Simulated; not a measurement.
# Nd4Pb2Se10, PBE: a self-consistent calculation at fixed positions

Program: an electronic-structure code (development build), plane waves with its own PAW datasets. The cell is a known structure type with other elements put in, then strained and with its atoms displaced. It was generated, and needn't be a real material.

## Input

Lengths are in Å, energies in eV and positions fractional. Keys for the starting density, mixing and convergence are left out.

```yaml
crystal:
  lattice:
    - [8.410462, 0.082328, -0.072046]
    - [0.118829, 11.798736, 0.056705]
    - [-0.036404, 0.019851, 4.132072]
  atoms:
    - { symbol: Nd, position: [0.430515, 0.175088, 0.473286] }
    - { symbol: Nd, position: [0.567274, 0.826255, 0.462347] }
    - { symbol: Nd, position: [0.936308, 0.341389, 0.490864] }
    - { symbol: Nd, position: [0.062296, 0.665547, 0.484128] }
    - { symbol: Pb, position: [0.996076, 0.004772, 0.009375] }
    - { symbol: Pb, position: [0.499178, 0.494213, 0.019955] }
    - { symbol: Se, position: [0.807306, 0.084039, 0.501562] }
    - { symbol: Se, position: [0.175436, 0.916818, 0.499842] }
    - { symbol: Se, position: [0.310702, 0.426642, 0.486798] }
    - { symbol: Se, position: [0.694451, 0.578826, 0.507477] }
    - { symbol: Se, position: [0.151907, 0.193009, 0.022092] }
    - { symbol: Se, position: [0.8431, 0.79469, 0.97536] }
    - { symbol: Se, position: [0.664303, 0.29892, 0.002123] }
    - { symbol: Se, position: [0.340705, 0.701925, 0.981145] }
    - { symbol: Se, position: [0.514707, 0.002722, 0.983969] }
    - { symbol: Se, position: [0.994424, 0.499237, 0.982654] }
kpoints:
  mp_grid: { grid: [2, 2, 4], shift: [0.5, 0.0, 0.5] }
magnetization:
  spin_polarized: false
scf:
  occupations: { method: fermi_dirac }
  lower_state_search: "off"
hamiltonian:
  pseudopotentials: { kind: paw }
  xc: pbe
basis:
  ecutwfc: 420
```

## Result

- Free energy: -107839.6463 eV per cell, -6739.9779 eV per atom (its zero depends on the PAW datasets)
- Energy extrapolated to zero smearing: -107838.3876 eV per cell
- Valence electrons: 244
- k-points at the start of the run: 8
- Spin: not polarised

Electrons near each atom are the smooth valence density's integral over a sphere (radii in Å: Nd 1.40, Pb 1.40, Se 1.40). The spheres may overlap, only waves up to 11 Å⁻¹ are summed, and the values aren't ionic charges.

| Atom | Electrons |
|---|---|
| Nd 1 | 11.43 |
| Nd 2 | 11.43 |
| Nd 3 | 11.47 |
| Nd 4 | 11.47 |
| Pb 5 | 12.09 |
| Pb 6 | 12.07 |
| Se 7 | 14.96 |
| Se 8 | 14.99 |
| Se 9 | 15.03 |
| Se 10 | 14.97 |
| Se 11 | 15.08 |
| Se 12 | 15.01 |
| Se 13 | 15.03 |
| Se 14 | 15.01 |
| Se 15 | 15.05 |
| Se 16 | 15.12 |

Long-wave Fourier components of the smooth valence density, as its integral over the cell times exp(-iG·r), in electrons:

| h k l | d, Å | Re | Im |
|---|---|---|---|
| 0 1 0 | 11.797 | -2.04 | -0.15 |
| 1 0 0 | 8.408 | 2.93 | 3.48 |
| 1 1 0 | 6.913 | 3.92 | 1.29 |
| 1 -1 0 | 6.783 | 2.48 | -0.14 |
| 0 2 0 | 5.898 | 13.3 | -1.95 |
| 1 2 0 | 4.875 | 3.85 | -0.05 |
| 1 -2 0 | 4.784 | -0.72 | 1.13 |
| 2 0 0 | 4.204 | 12.2 | -1.81 |
| 0 0 1 | 4.131 | 9.35 | -2.91 |
| 2 1 0 | 3.985 | -3.72 | -6.57 |
| 2 -1 0 | 3.935 | 6.11 | -6.23 |
| 0 3 0 | 3.932 | -3.97 | -5.96 |
| 0 1 1 | 3.911 | -2.79 | -1.37 |
| 0 1 -1 | 3.887 | 7.14 | -0.70 |

This state isn't known to be the ground state.
